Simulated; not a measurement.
# CdBa2O4F4Sb4, PBE: a self-consistent calculation at fixed positions

Program: an electronic-structure code (development build), plane waves with its own PAW datasets. The cell is a stack of two films. It was generated, and needn't be a real material.

## Input

Lengths are in Å, energies in eV and positions fractional. Keys for the starting density, mixing and convergence are left out.

```yaml
crystal:
  lattice:
    - [8.575907, -0.015792, 0.055464]
    - [0.553549, 4.091342, 0.025662]
    - [0.064541, 0.053165, 10.099235]
  atoms:
    - { symbol: Cd, position: [0.993034, 0.763356, 0.055614] }
    - { symbol: Ba, position: [0.322098, 0.07925, 0.218298] }
    - { symbol: Ba, position: [0.830332, 0.312265, 0.342906] }
    - { symbol: O, position: [0.136286, 0.777331, 0.670685] }
    - { symbol: O, position: [0.560593, 0.251983, 0.956648] }
    - { symbol: O, position: [0.663655, 0.745163, 0.875236] }
    - { symbol: O, position: [0.04532, 0.209439, 0.565387] }
    - { symbol: F, position: [0.360581, 0.237593, 0.647651] }
    - { symbol: F, position: [0.321639, 0.712928, 0.948174] }
    - { symbol: F, position: [0.849267, 0.20562, 0.881343] }
    - { symbol: F, position: [0.813276, 0.766081, 0.577394] }
    - { symbol: Sb, position: [0.167118, 0.268446, 0.76006] }
    - { symbol: Sb, position: [0.52059, 0.758335, 0.448534] }
    - { symbol: Sb, position: [0.657636, 0.264602, 0.779208] }
    - { symbol: Sb, position: [0.012406, 0.712427, 0.491809] }
kpoints:
  mp_grid: { grid: [2, 5, 2], shift: [0.5, 0.5, 0.0] }
magnetization:
  spin_polarized: false
scf:
  occupations: { method: fermi_dirac }
  lower_state_search: "off"
hamiltonian:
  pseudopotentials: { kind: paw }
  xc: pbe
basis:
  ecutwfc: 420
```

## Result

- Free energy: -51587.8576 eV per cell, -3439.1905 eV per atom (its zero depends on the PAW datasets)
- Energy extrapolated to zero smearing: -51587.7537 eV per cell
- Valence electrons: 152
- k-points at the start of the run: 10
- Spin: not polarised

Electrons near each atom are the smooth valence density's integral over a sphere (radii in Å: Cd 1.40, Ba 1.40, O 0.95, F 0.96, Sb 1.40). The spheres may overlap, only waves up to 11 Å⁻¹ are summed, and the values aren't ionic charges.

| Atom | Electrons |
|---|---|
| Cd 1 | 18.54 |
| Ba 2 | 7.34 |
| Ba 3 | 7.47 |
| O 4 | 5.61 |
| O 5 | 5.44 |
| O 6 | 5.41 |
| O 7 | 5.62 |
| F 8 | 6.68 |
| F 9 | 6.57 |
| F 10 | 6.73 |
| F 11 | 6.74 |
| Sb 12 | 12.88 |
| Sb 13 | 13.03 |
| Sb 14 | 13.23 |
| Sb 15 | 13.40 |

Long-wave Fourier components of the smooth valence density, as its integral over the cell times exp(-iG·r), in electrons:

| h k l | d, Å | Re | Im |
|---|---|---|---|
| 0 0 1 | 10.098 | -6.05 | 28.9 |
| 1 0 0 | 8.500 | 18.4 | 2.54 |
| 1 0 1 | 6.540 | -0.60 | -0.39 |
| 1 0 -1 | 6.467 | -0.79 | 3.06 |
| 0 0 2 | 5.049 | 16.5 | 5.63 |
| 1 0 2 | 4.363 | -6.78 | -14.6 |
| 1 0 -2 | 4.320 | 33.9 | 29.7 |
| 2 0 0 | 4.250 | 15.3 | -8.51 |
| 0 1 0 | 4.092 | 3.07 | 9.03 |
| 2 0 1 | 3.933 | 14.5 | -17.2 |
| 2 0 -1 | 3.901 | -30.9 | 19.8 |
| 1 1 0 | 3.894 | -0.83 | 11.8 |
| 0 1 1 | 3.807 | 25.1 | -8.40 |
| 0 1 -1 | 3.779 | -20.9 | -2.87 |

This state isn't known to be the ground state.
